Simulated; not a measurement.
# Ag6Te6, r2SCAN: a self-consistent calculation at fixed positions

Program: an electronic-structure code (development build), plane waves with its own PAW datasets. The cell is a known structure type with other elements put in, then strained and with its atoms displaced. It was generated, and needn't be a real material.

## Input

Lengths are in Å, energies in eV and positions fractional. Keys for the starting density, mixing and convergence are left out.

```yaml
crystal:
  lattice:
    - [-0.054298, 4.471707, -0.039615]
    - [8.38379, -2.339027, -0.1804]
    - [3.609177, 0.030182, -8.189738]
  atoms:
    - { symbol: Ag, position: [0.643453, 0.381948, 0.545638] }
    - { symbol: Ag, position: [0.253374, 0.571598, 0.442628] }
    - { symbol: Te, position: [0.548649, 0.051911, 0.78873] }
    - { symbol: Te, position: [0.550218, 0.98362, 0.197112] }
    - { symbol: Te, position: [0.255595, 0.412094, 0.286914] }
    - { symbol: Te, position: [0.818252, 0.609384, 0.697928] }
    - { symbol: Ag, position: [0.029883, 0.117973, 0.616888] }
    - { symbol: Ag, position: [0.933573, 0.856808, 0.418863] }
    - { symbol: Te, position: [0.117106, 0.256781, 0.940873] }
    - { symbol: Te, position: [0.869433, 0.708013, 0.058093] }
    - { symbol: Ag, position: [0.55781, 0.193106, 0.35076] }
    - { symbol: Ag, position: [0.396026, 0.809857, 0.633646] }
kpoints:
  mp_grid: { grid: [4, 3, 3], shift: [0.5, 0.5, 0.0] }
magnetization:
  spin_polarized: false
scf:
  occupations: { method: fermi_dirac }
  lower_state_search: "off"
hamiltonian:
  pseudopotentials: { kind: paw }
  xc: r2scan
basis:
  ecutwfc: 500
```

## Result

- Free energy: -87588.7178 eV per cell, -7299.0598 eV per atom (its zero depends on the PAW datasets)
- Energy extrapolated to zero smearing: -87588.5833 eV per cell
- Valence electrons: 210
- k-points at the start of the run: 18
- Spin: not polarised

Electrons near each atom are the smooth valence density's integral over a sphere (radii in Å: Ag 1.40, Te 1.40). The spheres may overlap, only waves up to 11 Å⁻¹ are summed, and the values aren't ionic charges.

| Atom | Electrons |
|---|---|
| Ag 1 | 18.22 |
| Ag 2 | 18.28 |
| Te 3 | 14.18 |
| Te 4 | 14.05 |
| Te 5 | 14.29 |
| Te 6 | 14.21 |
| Ag 7 | 18.20 |
| Ag 8 | 18.20 |
| Te 9 | 13.92 |
| Te 10 | 13.91 |
| Ag 11 | 18.17 |
| Ag 12 | 18.12 |

Long-wave Fourier components of the smooth valence density, as the integral over the cell of the density times exp(-iG·r), in electrons:

| h k l | d, Å | Re | Im |
|---|---|---|---|
| 0 0 1 | 8.100 | -57.3 | 0.99 |
| 0 1 0 | 7.564 | 7.94 | -4.48 |
| 0 1 1 | 7.286 | 5.70 | 4.93 |
| 0 1 -1 | 4.632 | 13.1 | -8.50 |
| 0 1 2 | 4.442 | 1.61 | 0.30 |
| 1 -1 0 | 4.322 | -3.33 | -2.03 |
| 1 0 0 | 4.253 | -8.37 | 3.19 |
| 0 2 1 | 4.174 | 10.7 | -15.2 |
| 0 0 2 | 4.050 | 5.34 | -4.51 |
| 1 0 1 | 3.998 | 2.18 | 12.3 |
| 1 -1 -1 | 3.989 | 0.75 | 7.06 |
| 0 2 0 | 3.782 | -7.10 | -6.93 |
| 1 -1 1 | 3.659 | 6.98 | 3.30 |
| 0 2 2 | 3.643 | -29.3 | 10.3 |

This state isn't known to be the ground state.
